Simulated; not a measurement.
# Cd2Pd2, PBE: a self-consistent calculation at fixed positions

Program: an electronic-structure code (development build), plane waves with its own PAW datasets. The cell is strained, with displaced atoms. It was generated, and needn't be a real material.

## Input

Lengths are in Å, energies in eV and positions fractional. Keys for the starting density, mixing and convergence are left out.

```yaml
crystal:
  lattice:
    - [3.023336, -0.004184, -3.632514]
    - [0.007265, 3.053162, 0.009546]
    - [3.044394, 0.018714, 3.650073]
  atoms:
    - { symbol: Cd, position: [0.006198, 0.997946, 0.009897] }
    - { symbol: Cd, position: [0.483926, 0.003859, 0.49622] }
    - { symbol: Pd, position: [0.999607, 0.493289, 0.503269] }
    - { symbol: Pd, position: [0.493715, 0.511803, 0.006846] }
kpoints:
  mp_grid: { grid: [4, 6, 4], shift: [0.5, 0.5, 0.0] }
magnetization:
  spin_polarized: false
scf:
  occupations: { method: fermi_dirac }
  lower_state_search: "off"
hamiltonian:
  pseudopotentials: { kind: paw }
  xc: pbe
basis:
  ecutwfc: 420
```

## Result

- Free energy: -30456.2152 eV per cell, -7614.0538 eV per atom (its zero depends on the PAW datasets)
- Energy extrapolated to zero smearing: -30456.1980 eV per cell
- Valence electrons: 76
- k-points at the start of the run: 48
- Spin: not polarised

Electrons near each atom are the smooth valence density's integral over a sphere (radii in Å: Cd 1.40, Pd 1.40). The spheres may overlap, only waves up to 11 Å⁻¹ are summed, and the values aren't ionic charges.

| Atom | Electrons |
|---|---|
| Cd 1 | 18.91 |
| Cd 2 | 18.91 |
| Pd 3 | 17.29 |
| Pd 4 | 17.29 |

Long-wave Fourier components of the smooth valence density, as its integral over the cell times exp(-iG·r), in electrons:

| h k l | d, Å | Re | Im |
|---|---|---|---|
| 0 0 1 | 4.675 | -0.04 | -1.77 |
| 1 0 0 | 4.648 | 0.08 | -2.89 |
| 1 0 -1 | 3.641 | 3.49 | 0.11 |
| 0 1 0 | 3.053 | 3.61 | 0.22 |
| 1 0 1 | 3.034 | 3.40 | 0.57 |
| 0 1 1 | 2.565 | 0.05 | 0.82 |
| 1 -1 0 | 2.552 | 0.02 | -0.56 |
| 1 1 0 | 2.551 | 0.04 | -2.02 |
| 0 1 -1 | 2.547 | -0.03 | 2.41 |
| 1 -1 -1 | 2.347 | 40.1 | 2.48 |
| 0 0 2 | 2.337 | 40.0 | -1.99 |
| 1 1 -1 | 2.332 | 40.0 | 1.64 |
| 2 0 0 | 2.324 | 39.6 | 2.10 |
| 1 0 -2 | 2.258 | 0.04 | -0.39 |

This state isn't known to be the ground state.
